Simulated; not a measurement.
# Ba2Au2Sb2, PBE: a self-consistent calculation at fixed positions

Program: an electronic-structure code (development build), plane waves with its own PAW datasets. The cell is a crystal's, with a point defect. It was generated, and needn't be a real material.

## Input

Lengths are in Å, energies in eV and positions fractional. Keys for the starting density, mixing and convergence are left out.

```yaml
crystal:
  lattice:
    - [2.224695, 3.898435, -0.04979]
    - [-2.282814, 3.931989, -0.065177]
    - [0.030177, -0.130169, 9.269872]
  atoms:
    - { symbol: Ba, position: [0.017595, 0.988436, 0.991306] }
    - { symbol: Ba, position: [0.039192, 0.006944, 0.499639] }
    - { symbol: Au, position: [0.316191, 0.358745, 0.249697] }
    - { symbol: Sb, position: [0.677592, 0.680358, 0.742889] }
    - { symbol: Sb, position: [0.332525, 0.364588, 0.755288] }
    - { symbol: Au, position: [0.650669, 0.627476, 0.261022] }
kpoints:
  mp_grid: { grid: [5, 5, 2], shift: [0.5, 0.0, 0.0] }
magnetization:
  spin_polarized: false
scf:
  occupations: { method: fermi_dirac }
  lower_state_search: "off"
hamiltonian:
  pseudopotentials: { kind: paw }
  xc: pbe
basis:
  ecutwfc: 420
```

## Result

- Free energy: -51167.8165 eV per cell, -8527.9694 eV per atom (its zero depends on the PAW datasets)
- Energy extrapolated to zero smearing: -51167.7722 eV per cell
- Valence electrons: 88
- k-points at the start of the run: 26
- Spin: not polarised

Electrons near each atom are the smooth valence density's integral over a sphere (radii in Å: Ba 1.40, Au 1.40, Sb 1.40). The spheres may overlap, only waves up to 11 Å⁻¹ are summed, and the values aren't ionic charges.

| Atom | Electrons |
|---|---|
| Ba 1 | 7.43 |
| Ba 2 | 7.43 |
| Au 3 | 18.06 |
| Sb 4 | 13.50 |
| Sb 5 | 13.51 |
| Au 6 | 18.06 |

Long-wave Fourier components of the smooth valence density, as the integral over the cell of the density times exp(-iG·r), in electrons:

| h k l | d, Å | Re | Im |
|---|---|---|---|
| 0 0 1 | 9.267 | -1.39 | -7.46 |
| 0 0 2 | 4.633 | -41.9 | 2.50 |
| 0 1 0 | 3.931 | -20.3 | 1.00 |
| 1 1 0 | 3.914 | -9.22 | -1.18 |
| 1 0 0 | 3.881 | -14.0 | -2.94 |
| 0 1 -1 | 3.645 | 3.00 | -7.94 |
| 1 1 -1 | 3.643 | 3.47 | 3.83 |
| 0 1 1 | 3.593 | -1.80 | 6.20 |
| 1 0 -1 | 3.591 | 2.35 | -4.88 |
| 1 1 1 | 3.569 | -2.41 | 1.76 |
| 1 0 1 | 3.569 | -1.01 | 3.09 |
| 0 0 3 | 3.089 | 2.66 | 6.49 |
| 1 1 -2 | 3.033 | 22.2 | -2.07 |
| 0 1 -2 | 3.027 | 32.2 | 0.27 |

This state isn't known to be the ground state.
